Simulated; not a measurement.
# Zr2Al4As5, a composed functional: a self-consistent calculation at fixed positions

Program: an electronic-structure code (development build), plane waves with its own PAW datasets. The cell is a known structure type with other elements put in, at an estimated volume. It was generated, and needn't be a real material.

## Input

Lengths are in Å, energies in eV and positions fractional. Keys for the starting density, mixing and convergence are left out.

```yaml
crystal:
  lattice:
    - [3.883538, 0.0, 0.0]
    - [-1.941769, 3.363255, 0.0]
    - [-1.941769, 1.121085, 15.95806]
  atoms:
    - { symbol: Zr, position: [0.6298, 0.3702, 0.8894] }
    - { symbol: Al, position: [0.1752, 0.8248, 0.5256] }
    - { symbol: Al, position: [0.352, 0.648, 0.056] }
    - { symbol: As, position: [0.0, 0.0, 0.0] }
    - { symbol: As, position: [0.266, 0.734, 0.798] }
    - { symbol: Al, position: [0.0696, 0.9304, 0.2088] }
    - { symbol: Zr, position: [0.8984, 0.1016, 0.6952] }
    - { symbol: As, position: [0.5303, 0.4697, 0.5909] }
    - { symbol: As, position: [0.3993, 0.6007, 0.1979] }
    - { symbol: Al, position: [0.4502, 0.5498, 0.3506] }
    - { symbol: As, position: [0.1283, 0.8717, 0.3849] }
kpoints:
  mp_grid: { grid: [5, 5, 2], shift: [0.0, 0.0, 0.5] }
magnetization:
  spin_polarized: false
scf:
  occupations: { method: methfessel_paxton, width: 0.0897 }
  lower_state_search: "off"
hamiltonian:
  pseudopotentials: { kind: paw }
  xc:
    exchange: { pbe: { weight: 1.0, kappa: 1.083, mu: 0.2671 } }
    correlation: pbesol
basis:
  ecutwfc: 420
```

## Result

- Free energy: -35093.8256 eV per cell, -3190.3478 eV per atom (its zero depends on the PAW datasets)
- Energy extrapolated to zero smearing: -35093.8270 eV per cell
- Valence electrons: 111
- k-points at the start of the run: 15
- Spin: not polarised

Electrons near each atom are the smooth valence density's integral over a sphere (radii in Å: Zr 1.40, Al 1.40, As 1.40). The spheres may overlap, only waves up to 11 Å⁻¹ are summed, and the values aren't ionic charges.

| Atom | Electrons |
|---|---|
| Zr 1 | 10.08 |
| Al 2 | 2.36 |
| Al 3 | 2.47 |
| As 4 | 14.48 |
| As 5 | 14.44 |
| Al 6 | 2.65 |
| Zr 7 | 10.01 |
| As 8 | 14.45 |
| As 9 | 14.85 |
| Al 10 | 2.58 |
| As 11 | 14.70 |

Long-wave Fourier components of the smooth valence density, as its integral over the cell times exp(-iG·r), in electrons:

| h k l | d, Å | Re | Im |
|---|---|---|---|
| 0 0 1 | 15.958 | 4.35 | 11.2 |
| 0 0 2 | 7.979 | -6.15 | 3.11 |
| 0 0 3 | 5.319 | 4.25 | 4.60 |
| 0 0 4 | 3.990 | -5.11 | 3.12 |
| 0 1 0 | 3.355 | -1.50 | 16.0 |
| 1 0 0 | 3.355 | -1.50 | -16.0 |
| 1 -1 -1 | 3.355 | -1.50 | 16.0 |
| 0 1 1 | 3.330 | 15.0 | -2.67 |
| 1 0 -1 | 3.330 | 15.0 | 2.67 |
| 1 -1 0 | 3.330 | 15.0 | -2.67 |
| 0 1 -1 | 3.238 | -3.63 | -0.07 |
| 1 0 1 | 3.238 | -3.63 | 0.07 |
| 1 -1 -2 | 3.238 | -3.64 | -0.07 |
| 0 0 5 | 3.192 | 39.0 | 6.41 |

This state isn't known to be the ground state.
